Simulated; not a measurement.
# Ga2P2O7, PBE: a self-consistent calculation at fixed positions

Program: an electronic-structure code (development build), plane waves with its own PAW datasets. The cell is a crystal's, with a point defect. It was generated, and needn't be a real material.

## Input

Lengths are in Å, energies in eV and positions fractional. Keys for the starting density, mixing and convergence are left out.

```yaml
crystal:
  lattice:
    - [3.443394, 3.504155, 0.115243]
    - [3.43986, -3.500621, -0.06436]
    - [-0.050145, -0.176999, -6.859636]
  atoms:
    - { symbol: Ga, position: [0.184395, 0.825658, 0.748861] }
    - { symbol: Ga, position: [0.835187, 0.161028, 0.243525] }
    - { symbol: P, position: [0.308671, 0.322866, 0.000616] }
    - { symbol: P, position: [0.656663, 0.674803, 0.500144] }
    - { symbol: O, position: [0.632589, 0.285245, 0.03102] }
    - { symbol: O, position: [0.273498, 0.618084, 0.971562] }
    - { symbol: O, position: [0.725366, 0.367747, 0.463615] }
    - { symbol: O, position: [0.249578, 0.158577, 0.821229] }
    - { symbol: O, position: [0.769555, 0.851351, 0.314684] }
    - { symbol: O, position: [0.146046, 0.223884, 0.186005] }
    - { symbol: O, position: [0.86145, 0.766392, 0.683249] }
kpoints:
  mp_grid: { grid: [4, 4, 3], shift: [0.0, 0.0, 0.5] }
magnetization:
  spin_polarized: false
scf:
  occupations: { method: fermi_dirac }
  lower_state_search: "off"
hamiltonian:
  pseudopotentials: { kind: paw }
  xc: pbe
basis:
  ecutwfc: 420
```

## Result

- Free energy: -13050.4015 eV per cell, -1186.4001 eV per atom (its zero depends on the PAW datasets)
- Energy extrapolated to zero smearing: -13050.4015 eV per cell
- Valence electrons: 78
- k-points at the start of the run: 26
- Spin: not polarised

Electrons near each atom are the smooth valence density's integral over a sphere (radii in Å: Ga 1.40, P 1.39, O 0.95). The spheres may overlap, only waves up to 11 Å⁻¹ are summed, and the values aren't ionic charges.

| Atom | Electrons |
|---|---|
| Ga 1 | 13.55 |
| Ga 2 | 14.58 |
| P 3 | 9.68 |
| P 4 | 7.16 |
| O 5 | 5.88 |
| O 6 | 6.00 |
| O 7 | 5.84 |
| O 8 | 6.03 |
| O 9 | 5.99 |
| O 10 | 6.03 |
| O 11 | 5.95 |

Long-wave Fourier components of the smooth valence density, as its integral over the cell times exp(-iG·r), in electrons:

| h k l | d, Å | Re | Im |
|---|---|---|---|
| 0 0 1 | 6.852 | 6.12 | -1.53 |
| 1 0 0 | 4.908 | 9.08 | 3.08 |
| 0 1 0 | 4.906 | 6.63 | -5.32 |
| 1 0 -1 | 4.081 | -25.8 | -16.9 |
| 0 1 1 | 4.038 | -22.9 | -11.3 |
| 0 1 -1 | 3.942 | 20.4 | -9.15 |
| 1 0 1 | 3.905 | 19.5 | -18.1 |
| 1 -1 0 | 3.499 | 1.55 | -2.85 |
| 1 1 0 | 3.441 | 14.5 | 2.71 |
| 0 0 2 | 3.426 | -14.6 | 1.17 |
| 1 -1 -1 | 3.183 | -24.1 | 5.06 |
| 1 1 -1 | 3.094 | 4.12 | 6.57 |
| 1 1 1 | 3.057 | 2.55 | 3.69 |
| 1 -1 1 | 3.053 | 19.0 | 2.28 |

This state isn't known to be the ground state.
